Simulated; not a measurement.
# Li3LaIn2, PBE: a self-consistent calculation at fixed positions

Program: an electronic-structure code (development build), plane waves with its own PAW datasets. The cell is a known structure type with other elements put in, then strained and with its atoms displaced. It was generated, and needn't be a real material.

## Input

Lengths are in Å, energies in eV and positions fractional. Keys for the starting density, mixing and convergence are left out.

```yaml
crystal:
  lattice:
    - [4.516381, -0.008913, -0.025722]
    - [-2.265909, 3.936629, 0.003573]
    - [-0.041273, -0.017208, 7.259999]
  atoms:
    - { symbol: Li, position: [0.326906, 0.64204, 0.638261] }
    - { symbol: Li, position: [0.690143, 0.364645, 0.345312] }
    - { symbol: Li, position: [0.009762, 0.005493, 0.512291] }
    - { symbol: La, position: [0.997758, 0.011374, 0.008519] }
    - { symbol: In, position: [0.323428, 0.698635, 0.269004] }
    - { symbol: In, position: [0.671592, 0.338482, 0.734657] }
kpoints:
  mp_grid: { grid: [5, 5, 3], shift: [0.5, 0.5, 0.0] }
magnetization:
  spin_polarized: false
scf:
  occupations: { method: fermi_dirac }
  lower_state_search: "off"
hamiltonian:
  pseudopotentials: { kind: paw }
  xc: pbe
basis:
  ecutwfc: 420
```

## Result

- Free energy: -18061.2111 eV per cell, -3010.2019 eV per atom (its zero depends on the PAW datasets)
- Energy extrapolated to zero smearing: -18061.1400 eV per cell
- Valence electrons: 46
- k-points at the start of the run: 38
- Spin: not polarised

Electrons near each atom are the smooth valence density's integral over a sphere (radii in Å: Li 1.40, La 1.40, In 1.40). The spheres may overlap, only waves up to 11 Å⁻¹ are summed, and the values aren't ionic charges.

| Atom | Electrons |
|---|---|
| Li 1 | 2.87 |
| Li 2 | 2.88 |
| Li 3 | 2.69 |
| La 4 | 8.20 |
| In 5 | 11.59 |
| In 6 | 11.55 |

Long-wave Fourier components of the smooth valence density, as its integral over the cell times exp(-iG·r), in electrons:

| h k l | d, Å | Re | Im |
|---|---|---|---|
| 0 0 1 | 7.260 | 0.55 | -0.42 |
| 0 1 0 | 3.932 | -2.68 | 0.49 |
| 1 -1 0 | 3.923 | -5.11 | -0.99 |
| 1 0 0 | 3.910 | -2.34 | -0.09 |
| 0 0 2 | 3.630 | -11.0 | -0.60 |
| 0 1 -1 | 3.464 | -7.49 | 1.06 |
| 1 -1 -1 | 3.462 | -5.35 | -1.52 |
| 1 0 -1 | 3.460 | 16.8 | 0.93 |
| 0 1 1 | 3.451 | 17.8 | -2.46 |
| 1 -1 1 | 3.441 | 15.3 | 2.08 |
| 1 0 1 | 3.425 | -7.27 | 0.02 |
| 1 0 -2 | 2.676 | 11.8 | 0.14 |
| 1 -1 -2 | 2.674 | 12.4 | 2.77 |
| 0 1 -2 | 2.674 | 11.1 | -0.20 |

This state isn't known to be the ground state.
